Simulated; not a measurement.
# BrO6Ba2Re, r2SCAN +U: a self-consistent calculation at fixed positions

Program: an electronic-structure code (development build), plane waves with its own PAW datasets. The cell is a known structure type with other elements put in, then strained and with its atoms displaced. It was generated, and needn't be a real material.

## Input

Lengths are in Å, energies in eV and positions fractional. Keys for the starting density, mixing and convergence are left out.

```yaml
crystal:
  lattice:
    - [0.008555, 4.339696, 4.281297]
    - [4.309135, 0.013319, 4.276533]
    - [4.327205, 4.353002, -0.004751]
  atoms:
    - { symbol: Br, position: [0.496876, 0.502674, 0.498728] }
    - { symbol: O, position: [0.754142, 0.246072, 0.248833] }
    - { symbol: O, position: [0.234101, 0.75475, 0.259065] }
    - { symbol: O, position: [0.246437, 0.756152, 0.74752] }
    - { symbol: O, position: [0.754822, 0.245509, 0.753827] }
    - { symbol: O, position: [0.252374, 0.253113, 0.742672] }
    - { symbol: O, position: [0.750603, 0.746851, 0.257943] }
    - { symbol: Ba, position: [0.251366, 0.242094, 0.242904] }
    - { symbol: Ba, position: [0.757244, 0.755027, 0.738581] }
    - { symbol: Re, position: [0.992911, 0.007626, 0.011864] }
kpoints:
  mp_grid: { grid: [4, 4, 4], shift: [0.5, 0.5, 0.0] }
magnetization:
  spin_polarized: true
scf:
  occupations: { method: fermi_dirac }
hamiltonian:
  pseudopotentials: { kind: paw }
  xc: r2scan
  hubbard:
    projectors: all-electron-ortho-atomic
    sites: [{ species: Re, l: d, u_eff: 0.74 }]
    double_counting: amf
basis:
  ecutwfc: 500
```

## Result

- Free energy: -29011.9262 eV per cell, -2901.1926 eV per atom (its zero depends on the PAW datasets)
- Energy extrapolated to zero smearing: -29011.8533 eV per cell
- Valence electrons: 78
- k-points at the start of the run: 32
- Spin: collinear
- Total spin moment of the cell: about 2.6 μB

Electrons near each atom are the smooth valence density's integral over a sphere (radii in Å: Br 1.40, O 0.95, Ba 1.40, Re 1.40). The spheres may overlap, only waves up to 11 Å⁻¹ are summed, and the values aren't ionic charges. The spin moments are the program's own, from other spheres that don't overlap.

| Atom | Electrons | Spin moment, μB |
|---|---|---|
| Br 1 | 5.99 | 0.07 |
| O 2 | 5.61 | 0.08 |
| O 3 | 5.59 | 0.08 |
| O 4 | 5.55 | 0.07 |
| O 5 | 5.57 | 0.08 |
| O 6 | 5.58 | 0.06 |
| O 7 | 5.58 | 0.07 |
| Ba 8 | 7.30 | 0.00 |
| Ba 9 | 7.30 | 0.00 |
| Re 10 | 13.38 | 1.24 |

Eigenvalues of the Hubbard occupation matrices (spin up; spin down):

- Re 10 5d: 0.44 0.44 0.80 0.90 0.92; 0.24 0.24 0.25 0.39 0.40

Long-wave Fourier components of the smooth valence density, as its integral over the cell times exp(-iG·r), in electrons:

| h k l | d, Å | Re | Im |
|---|---|---|---|
| 0 0 1 | 4.992 | 5.84 | -0.86 |
| 1 1 1 | 4.985 | 6.70 | -0.93 |
| 1 0 0 | 4.972 | 7.95 | 0.44 |
| 0 1 0 | 4.965 | 7.75 | -0.46 |
| 1 0 1 | 4.340 | 14.3 | -0.52 |
| 0 1 1 | 4.314 | 14.2 | -2.61 |
| 1 1 0 | 4.281 | 14.3 | 0.54 |
| 1 1 2 | 3.069 | 8.65 | -0.33 |
| 1 -1 0 | 3.050 | 8.70 | 0.14 |
| 2 1 1 | 3.048 | 8.71 | -0.17 |
| 0 1 -1 | 3.048 | 8.70 | -0.74 |
| 1 0 -1 | 3.042 | 8.56 | 1.29 |
| 1 2 1 | 3.035 | 8.55 | -0.63 |
| 1 0 2 | 2.617 | 3.75 | -0.80 |

This state isn't known to be the ground state.
